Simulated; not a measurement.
# Bi4Sm2Pd2, PBE +U: a self-consistent calculation at fixed positions

Program: an electronic-structure code (development build), plane waves with its own PAW datasets. The cell is a known structure type with other elements put in, then strained and with its atoms displaced. It was generated, and needn't be a real material.

## Input

Lengths are in Å, energies in eV and positions fractional. Keys for the starting density, mixing and convergence are left out.

```yaml
crystal:
  lattice:
    - [4.642019, 0.014704, 0.001117]
    - [0.014704, 4.654468, 0.009279]
    - [0.002367, 0.019665, 9.833175]
  atoms:
    - { symbol: Bi, position: [0.239748, 0.233015, 0.817318] }
    - { symbol: Bi, position: [0.778675, 0.733383, 0.181497] }
    - { symbol: Sm, position: [0.655561, 0.771739, 0.779947], spin: 5.0 }
    - { symbol: Sm, position: [0.233728, 0.185088, 0.220924], spin: 5.0 }
    - { symbol: Bi, position: [0.738754, 0.258228, 0.490011] }
    - { symbol: Bi, position: [0.270655, 0.707425, 0.547319] }
    - { symbol: Pd, position: [0.702254, 0.251526, 0.988594], spin: 1.0 }
    - { symbol: Pd, position: [0.192238, 0.749395, 0.037774], spin: 1.0 }
kpoints:
  mp_grid: { grid: [4, 4, 2], shift: [0.0, 0.5, 0.5] }
magnetization:
  spin_polarized: true
scf:
  occupations: { method: fermi_dirac, width: 0.0128 }
  lower_state_search: full
hamiltonian:
  pseudopotentials: { kind: paw }
  xc: pbe
  hubbard: { projectors: atomic, sites: [{ species: Sm, l: f, u_eff: 4.7 }] }
basis:
  ecutwfc: 420
```

## Result

- Free energy: -80022.3065 eV per cell, -10002.7883 eV per atom (its zero depends on the PAW datasets)
- Energy extrapolated to zero smearing: -80022.3053 eV per cell
- Valence electrons: 128
- k-points at the start of the run: 16
- Spin: collinear
- Total spin moment of the cell: about 0.1 μB

Electrons near each atom are the smooth valence density's integral over a sphere (radii in Å: Bi 1.40, Sm 1.40, Pd 1.40). The spheres may overlap, only waves up to 11 Å⁻¹ are summed, and the values aren't ionic charges. The spin moments are the program's own, from other spheres that don't overlap.

| Atom | Electrons | Spin moment, μB |
|---|---|---|
| Bi 1 | 12.93 | 0.02 |
| Bi 2 | 13.06 | -0.01 |
| Sm 3 | 13.92 | -5.74 |
| Sm 4 | 13.89 | 5.72 |
| Bi 5 | 12.81 | 0.00 |
| Bi 6 | 12.87 | 0.00 |
| Pd 7 | 17.25 | 0.01 |
| Pd 8 | 17.44 | -0.01 |

Long-wave Fourier components of the smooth valence density, as its integral over the cell times exp(-iG·r), in electrons:

| h k l | d, Å | Re | Im |
|---|---|---|---|
| 0 0 1 | 9.833 | 23.7 | 0.43 |
| 0 0 2 | 4.917 | 11.3 | -9.77 |
| 0 1 0 | 4.654 | 2.72 | 0.50 |
| 1 0 0 | 4.642 | -4.15 | -1.75 |
| 0 1 1 | 4.213 | 2.70 | -0.99 |
| 0 1 -1 | 4.200 | 5.58 | 2.34 |
| 1 0 1 | 4.199 | 1.08 | -10.5 |
| 1 0 -1 | 4.197 | 4.65 | 10.2 |
| 0 1 2 | 3.387 | 12.7 | -1.78 |
| 1 0 2 | 3.376 | -4.98 | -0.48 |
| 1 0 -2 | 3.374 | 7.99 | 9.87 |
| 0 1 -2 | 3.373 | -27.5 | -5.25 |
| 1 1 0 | 3.297 | 6.87 | -0.28 |
| 0 0 3 | 3.278 | -19.0 | -0.54 |

This state isn't known to be the ground state. An open f shell has many self-consistent states, and a run often ends in a higher one.
